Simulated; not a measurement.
# PuO2, PBE: a self-consistent calculation at fixed positions

Program: an electronic-structure code (development build), plane waves with its own PAW datasets. The cell is a known structure type with other elements put in, at an estimated volume. It was generated, and needn't be a real material.

## Input

Lengths are in Å, energies in eV and positions fractional. Keys for the starting density, mixing and convergence are left out.

```yaml
crystal:
  lattice:
    - [0.0, 2.73582266, 2.73582266]
    - [2.73582266, 0.0, 2.73582266]
    - [2.73582266, 2.73582266, 0.0]
  atoms:
    - { symbol: Pu, position: [0.0, 0.0, 0.0], spin: 4.0 }
    - { symbol: O, position: [0.25, 0.25, 0.25] }
    - { symbol: O, position: [0.75, 0.75, 0.75] }
kpoints:
  mp_grid: { grid: [6, 6, 6], shift: [0.0, 0.0, 0.0] }
magnetization:
  spin_polarized: true
scf:
  occupations: { method: fermi_dirac }
hamiltonian:
  pseudopotentials: { kind: paw }
  xc: pbe
basis:
  ecutwfc: 420
```

## Result

- Free energy: -16211.1531 eV per cell, -5403.7177 eV per atom (its zero depends on the PAW datasets)
- Energy extrapolated to zero smearing: -16211.0980 eV per cell
- Valence electrons: 28
- k-points at the start of the run: 16
- Spin: collinear
- Total spin moment of the cell: about 4.0 μB

Electrons near each atom are the smooth valence density's integral over a sphere (radii in Å: Pu 1.40, O 0.95). The spheres may overlap, only waves up to 11 Å⁻¹ are summed, and the values aren't ionic charges. The spin moments are the program's own, from other spheres that don't overlap.

| Atom | Electrons | Spin moment, μB |
|---|---|---|
| Pu 1 | 13.24 | 3.80 |
| O 2 | 5.67 | -0.14 |
| O 3 | 5.67 | -0.14 |

Long-wave Fourier components of the smooth valence density, as the integral over the cell of the density times exp(-iG·r), in electrons:

| h k l | d, Å | Re | Im |
|---|---|---|---|
| 0 0 1 | 3.159 | 7.92 | 0.00 |
| 0 1 0 | 3.159 | 7.92 | 0.00 |
| 1 0 0 | 3.159 | 7.92 | 0.00 |
| 1 1 1 | 3.159 | 7.92 | 0.00 |
| 0 1 1 | 2.736 | -1.98 | 0.00 |
| 1 0 1 | 2.736 | -1.98 | 0.00 |
| 1 1 0 | 2.736 | -1.98 | 0.00 |
| 0 1 -1 | 1.935 | 8.91 | 0.00 |
| 1 0 -1 | 1.935 | 8.91 | 0.00 |
| 1 1 2 | 1.935 | 8.91 | 0.00 |
| 1 -1 0 | 1.935 | 8.91 | 0.00 |
| 1 2 1 | 1.935 | 8.91 | 0.00 |
| 2 1 1 | 1.935 | 8.91 | 0.00 |
| 0 1 2 | 1.650 | 1.79 | 0.00 |

This state isn't known to be the ground state. An open f shell has many self-consistent states, and a run often ends in a higher one.
